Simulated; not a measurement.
# Na4F8Ga4, r2SCAN: a self-consistent calculation at fixed positions

Program: an electronic-structure code (development build), plane waves with its own PAW datasets. The cell is a known structure type with other elements put in, at an estimated volume. It was generated, and needn't be a real material.

## Input

Lengths are in Å, energies in eV and positions fractional. Keys for the starting density, mixing and convergence are left out.

```yaml
crystal:
  lattice:
    - [5.667171, 0.0, 0.0]
    - [0.0, 7.427725, 0.0]
    - [0.0, 0.0, 5.461017]
  atoms:
    - { symbol: Na, position: [0.5659, 0.8769, 0.0111] }
    - { symbol: Na, position: [0.4341, 0.1231, 0.5111] }
    - { symbol: Na, position: [0.9341, 0.3769, 0.5111] }
    - { symbol: Na, position: [0.0659, 0.6231, 0.0111] }
    - { symbol: F, position: [0.3847, 0.1649, 0.08] }
    - { symbol: F, position: [0.6153, 0.8351, 0.58] }
    - { symbol: F, position: [0.1153, 0.6649, 0.58] }
    - { symbol: F, position: [0.8847, 0.3351, 0.08] }
    - { symbol: F, position: [0.9636, 0.9136, 0.1584] }
    - { symbol: F, position: [0.0364, 0.0864, 0.6584] }
    - { symbol: F, position: [0.5364, 0.4136, 0.6584] }
    - { symbol: F, position: [0.4636, 0.5864, 0.1584] }
    - { symbol: Ga, position: [0.0633, 0.126, 0.0] }
    - { symbol: Ga, position: [0.9367, 0.874, 0.5] }
    - { symbol: Ga, position: [0.4367, 0.626, 0.5] }
    - { symbol: Ga, position: [0.5633, 0.374, 0.0] }
kpoints:
  mp_grid: { grid: [3, 3, 4], shift: [0.5, 0.0, 0.5] }
magnetization:
  spin_polarized: false
scf:
  occupations: { method: cold, width: 0.0155 }
  lower_state_search: "off"
hamiltonian:
  pseudopotentials: { kind: paw }
  xc: r2scan
basis:
  ecutwfc: 500
```

## Result

- Free energy: -27592.6108 eV per cell, -1724.5382 eV per atom (its zero depends on the PAW datasets)
- Energy extrapolated to zero smearing: -27592.6103 eV per cell
- Valence electrons: 144
- k-points at the start of the run: 8
- Spin: not polarised

Electrons near each atom are the smooth valence density's integral over a sphere (radii in Å: Na 1.40, F 0.96, Ga 1.40). The spheres may overlap, only waves up to 11 Å⁻¹ are summed, and the values aren't ionic charges.

| Atom | Electrons |
|---|---|
| Na 1 | 8.31 |
| Na 2 | 8.31 |
| Na 3 | 8.31 |
| Na 4 | 8.31 |
| F 5 | 6.80 |
| F 6 | 6.80 |
| F 7 | 6.80 |
| F 8 | 6.80 |
| F 9 | 6.81 |
| F 10 | 6.81 |
| F 11 | 6.81 |
| F 12 | 6.81 |
| Ga 13 | 12.83 |
| Ga 14 | 12.83 |
| Ga 15 | 12.83 |
| Ga 16 | 12.83 |

Long-wave Fourier components of the smooth valence density, as its integral over the cell times exp(-iG·r), in electrons:

| h k l | d, Å | Re | Im |
|---|---|---|---|
| 1 1 0 | 4.505 | 19.3 | 0.00 |
| 1 -1 0 | 4.505 | 19.3 | 0.00 |
| 0 1 1 | 4.400 | 1.90 | -21.1 |
| 0 1 -1 | 4.400 | -1.90 | -21.1 |
| 0 2 0 | 3.714 | -0.24 | 0.00 |
| 1 1 1 | 3.475 | 0.54 | -6.91 |
| 1 1 -1 | 3.475 | -0.54 | -6.91 |
| 1 -1 1 | 3.475 | 0.54 | -6.91 |
| 1 -1 -1 | 3.475 | -0.54 | -6.91 |
| 1 2 0 | 3.106 | -42.4 | 0.00 |
| 1 -2 0 | 3.106 | 42.4 | 0.00 |
| 2 0 0 | 2.834 | 63.6 | 0.00 |
| 0 0 2 | 2.731 | 62.2 | -40.0 |
| 1 2 1 | 2.700 | 19.8 | -33.1 |

This state isn't known to be the ground state.
